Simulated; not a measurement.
# O2NaCu, CAM-B3LYP: a self-consistent calculation at fixed positions

Program: an electronic-structure code (development build), plane waves with its own PAW datasets. The cell is strained, with displaced atoms. It was generated, and needn't be a real material.

## Input

Lengths are in Å, energies in eV and positions fractional. Keys for the starting density, mixing and convergence are left out.

```yaml
crystal:
  lattice:
    - [2.716453, -0.009092, 0.012196]
    - [1.340514, 5.188848, 0.014606]
    - [1.370974, -0.03262, 3.142986]
  atoms:
    - { symbol: O, position: [0.467131, 0.229564, 0.908475] }
    - { symbol: O, position: [0.579323, 0.771104, 0.090209] }
    - { symbol: Na, position: [0.020354, 0.499252, 0.493435] }
    - { symbol: Cu, position: [0.00121, 0.00676, 0.003684], spin: 1.0 }
kpoints:
  mp_grid: { grid: [5, 2, 4], shift: [0, 0, 0] }
magnetization:
  spin_polarized: true
scf:
  occupations: { method: fermi_dirac, width: 0.03 }
hamiltonian:
  pseudopotentials: { kind: paw }
  xc: cam_b3lyp
basis:
  ecutwfc: 420
```

## Result

The hybrid ran on the mesh above. Its free energy and density were then corrected to a 7×4×6 mesh, by adding the change that a BLYP run showed between the two meshes.

- Free energy: -9259.8997 eV per cell, -2314.9749 eV per atom (its zero depends on the PAW datasets)
- Valence electrons: 40
- k-points at the start of the run: 22
- Spin: collinear, with every site's spin moment under 0.01 μB

Electrons near each atom are the smooth valence density's integral over a sphere (radii in Å: O 0.95, Na 1.40, Cu 1.40). The spheres may overlap, only waves up to 11 Å⁻¹ are summed, and the values aren't ionic charges.

| Atom | Electrons |
|---|---|
| O 1 | 5.73 |
| O 2 | 5.68 |
| Na 3 | 8.52 |
| Cu 4 | 19.89 |

Long-wave Fourier components of the smooth valence density, as its integral over the cell times exp(-iG·r), in electrons:

| h k l | d, Å | Re | Im |
|---|---|---|---|
| 0 1 0 | 5.193 | 10.5 | -0.75 |
| 0 0 1 | 3.137 | 15.6 | -0.58 |
| 0 1 -1 | 2.694 | 16.4 | -0.48 |
| 0 1 1 | 2.676 | 25.2 | -0.60 |
| 0 2 0 | 2.597 | 11.7 | -1.05 |
| 1 0 1 | 2.436 | 2.31 | 0.77 |
| 1 1 1 | 2.426 | 12.3 | -0.48 |
| 1 0 0 | 2.419 | 11.8 | 0.17 |
| 1 1 0 | 2.415 | 3.39 | 0.62 |
| 1 -1 1 | 2.036 | 21.4 | -1.00 |
| 1 -1 0 | 2.022 | 7.47 | 0.90 |
| 1 2 1 | 2.018 | 8.31 | -1.25 |
| 1 2 0 | 2.016 | 21.7 | -2.45 |
| 0 2 -1 | 2.007 | 0.27 | -0.48 |

This state isn't known to be the ground state.
